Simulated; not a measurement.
# ScB, a composed functional: a self-consistent calculation at fixed positions

Program: an electronic-structure code (development build), plane waves with its own PAW datasets. The cell is a known structure type with other elements put in, then strained and with its atoms displaced. It was generated, and needn't be a real material.

## Input

Lengths are in Å, energies in eV and positions fractional. Keys for the starting density, mixing and convergence are left out.

```yaml
crystal:
  lattice:
    - [-0.009848, 2.390293, 2.32632]
    - [2.354073, 0.031144, 2.285328]
    - [2.358506, 2.353734, 0.026711]
  atoms:
    - { symbol: Sc, position: [0.472379, 0.505882, 0.485871] }
    - { symbol: B, position: [0.043122, 0.033426, 0.024696] }
kpoints:
  mp_grid: { grid: [7, 7, 7], shift: [0.0, 0.0, 0.0] }
magnetization:
  spin_polarized: false
scf:
  occupations: { method: fermi_dirac }
  lower_state_search: "off"
hamiltonian:
  pseudopotentials: { kind: paw }
  xc: { exchange: { rpw86: 0.33, pbe: 0.67 }, correlation: pbesol }
basis:
  ecutwfc: 420
```

## Result

- Free energy: -2302.0574 eV per cell, -1151.0287 eV per atom (its zero depends on the PAW datasets)
- Energy extrapolated to zero smearing: -2302.0247 eV per cell
- Valence electrons: 14
- k-points at the start of the run: 172
- Spin: not polarised

Electrons near each atom are the smooth valence density's integral over a sphere (radii in Å: Sc 1.40, B 1.15). The spheres may overlap, only waves up to 11 Å⁻¹ are summed, and the values aren't ionic charges.

| Atom | Electrons |
|---|---|
| Sc 1 | 10.14 |
| B 2 | 2.86 |

Long-wave Fourier components of the smooth valence density, as its integral over the cell times exp(-iG·r), in electrons:

| h k l | d, Å | Re | Im |
|---|---|---|---|
| 1 0 0 | 2.731 | -4.63 | -1.37 |
| 1 1 1 | 2.716 | -4.77 | -2.07 |
| 0 0 1 | 2.674 | -4.58 | -0.70 |
| 0 1 0 | 2.667 | -4.60 | -0.04 |
| 0 1 1 | 2.361 | 5.81 | -0.09 |
| 1 0 1 | 2.356 | 5.62 | 0.86 |
| 1 1 0 | 2.292 | 5.48 | 0.21 |
| 1 -1 0 | 1.669 | 3.15 | 0.62 |
| 2 1 1 | 1.667 | 2.88 | 1.03 |
| 1 1 2 | 1.666 | 3.00 | 0.81 |
| 1 0 -1 | 1.649 | 3.11 | 0.22 |
| 1 2 1 | 1.639 | 2.98 | 0.42 |
| 0 1 -1 | 1.619 | 2.98 | -0.37 |
| 2 0 1 | 1.431 | -1.95 | -0.92 |

This state isn't known to be the ground state.
